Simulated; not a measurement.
# SbY, r2SCAN: a self-consistent calculation at fixed positions

Program: an electronic-structure code (development build), plane waves with its own PAW datasets. The cell is disordered. It was generated, and needn't be a real material.

## Input

Lengths are in Å, energies in eV and positions fractional. Keys for the starting density, mixing and convergence are left out.

```yaml
crystal:
  lattice:
    - [3.324896, 0.483904, 0.362001]
    - [0.29035, 4.635261, -0.026651]
    - [-0.154165, -0.478857, 4.156113]
  atoms:
    - { symbol: Sb, position: [0.509157, 0.19853, 0.720117] }
    - { symbol: "Y", position: [0.865331, 0.596914, 0.258989] }
kpoints:
  mp_grid: { grid: [6, 4, 4], shift: [0.0, 0.0, 0.5] }
magnetization:
  spin_polarized: false
scf:
  occupations: { method: gaussian, width: 0.0221 }
  lower_state_search: "off"
hamiltonian:
  pseudopotentials: { kind: paw }
  xc: r2scan
basis:
  ecutwfc: 500
```

## Result

- Free energy: -10360.3661 eV per cell, -5180.1831 eV per atom (its zero depends on the PAW datasets)
- Energy extrapolated to zero smearing: -10360.3659 eV per cell
- Valence electrons: 26
- k-points at the start of the run: 48
- Spin: not polarised

Electrons near each atom are the smooth valence density's integral over a sphere (radii in Å: Sb 1.40, Y 1.40). The spheres may overlap, only waves up to 11 Å⁻¹ are summed, and the values aren't ionic charges.

| Atom | Electrons |
|---|---|
| Sb 1 | 13.17 |
| Y 2 | 8.81 |

Long-wave Fourier components of the smooth valence density, as its integral over the cell times exp(-iG·r), in electrons:

| h k l | d, Å | Re | Im |
|---|---|---|---|
| 0 1 0 | 4.505 | -2.50 | -6.81 |
| 0 0 1 | 4.141 | -2.50 | 3.90 |
| 1 0 0 | 3.298 | -5.96 | 4.82 |
| 0 1 -1 | 3.279 | -12.5 | -6.28 |
| 1 1 0 | 2.979 | -7.29 | 7.37 |
| 0 1 1 | 2.861 | 10.4 | 8.06 |
| 1 0 1 | 2.688 | 4.27 | -11.2 |
| 1 0 -1 | 2.484 | -1.36 | 9.62 |
| 1 1 -1 | 2.438 | 8.36 | -3.25 |
| 1 -1 0 | 2.427 | -3.14 | -10.6 |
| 1 1 1 | 2.399 | -7.06 | 0.67 |
| 0 2 0 | 2.252 | -3.93 | -7.34 |
| 1 -1 1 | 2.227 | 3.01 | -0.76 |
| 0 2 -1 | 2.102 | 0.34 | 6.79 |

This state isn't known to be the ground state.
